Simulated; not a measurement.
# Re2Mn2Ce, r2SCAN: a self-consistent calculation at fixed positions

Program: an electronic-structure code (development build), plane waves with its own PAW datasets. The cell is a known structure type with other elements put in, at an estimated volume. It was generated, and needn't be a real material.

## Input

Lengths are in Å, energies in eV and positions fractional. Keys for the starting density, mixing and convergence are left out.

```yaml
crystal:
  lattice:
    - [0.0, 3.956213, 0.0]
    - [3.956213, 0.0, 0.0]
    - [1.978106, 1.978106, -5.33578]
  atoms:
    - { symbol: Re, position: [0.384, 0.384, 0.232] }
    - { symbol: Re, position: [0.616, 0.616, 0.768] }
    - { symbol: Mn, position: [0.75, 0.25, 0.5] }
    - { symbol: Mn, position: [0.25, 0.75, 0.5] }
    - { symbol: Ce, position: [0.0, 0.0, 0.0] }
kpoints:
  mp_grid: { grid: [5, 5, 4], shift: [0.5, 0.5, 0.0] }
magnetization:
  spin_polarized: false
scf:
  occupations: { method: fermi_dirac }
  lower_state_search: "off"
hamiltonian:
  pseudopotentials: { kind: paw }
  xc: r2scan
basis:
  ecutwfc: 500
```

## Result

- Free energy: -36157.4112 eV per cell, -7231.4822 eV per atom (its zero depends on the PAW datasets)
- Energy extrapolated to zero smearing: -36157.2876 eV per cell
- Valence electrons: 72
- k-points at the start of the run: 33
- Spin: not polarised

Electrons near each atom are the smooth valence density's integral over a sphere (radii in Å: Re 1.40, Mn 1.40, Ce 1.40). The spheres may overlap, only waves up to 11 Å⁻¹ are summed, and the values aren't ionic charges.

| Atom | Electrons |
|---|---|
| Re 1 | 14.03 |
| Re 2 | 14.03 |
| Mn 3 | 15.07 |
| Mn 4 | 15.07 |
| Ce 5 | 9.44 |

Long-wave Fourier components of the smooth valence density, as its integral over the cell times exp(-iG·r), in electrons:

| h k l | d, Å | Re | Im |
|---|---|---|---|
| 0 0 1 | 5.336 | -15.0 | 0.00 |
| 0 1 0 | 3.709 | -8.77 | 0.00 |
| 0 1 1 | 3.709 | -8.77 | 0.00 |
| 1 0 0 | 3.709 | -8.77 | 0.00 |
| 1 0 1 | 3.709 | -8.77 | 0.00 |
| 1 1 1 | 2.797 | -0.80 | 0.00 |
| 1 -1 0 | 2.797 | -0.80 | 0.00 |
| 0 0 2 | 2.668 | 8.84 | 0.00 |
| 0 1 2 | 2.645 | 11.7 | 0.00 |
| 1 0 2 | 2.645 | 11.7 | 0.00 |
| 0 1 -1 | 2.645 | 11.7 | 0.00 |
| 1 0 -1 | 2.645 | 11.7 | 0.00 |
| 1 1 0 | 2.478 | 22.6 | 0.00 |
| 1 1 2 | 2.478 | 22.6 | 0.00 |

This state isn't known to be the ground state.
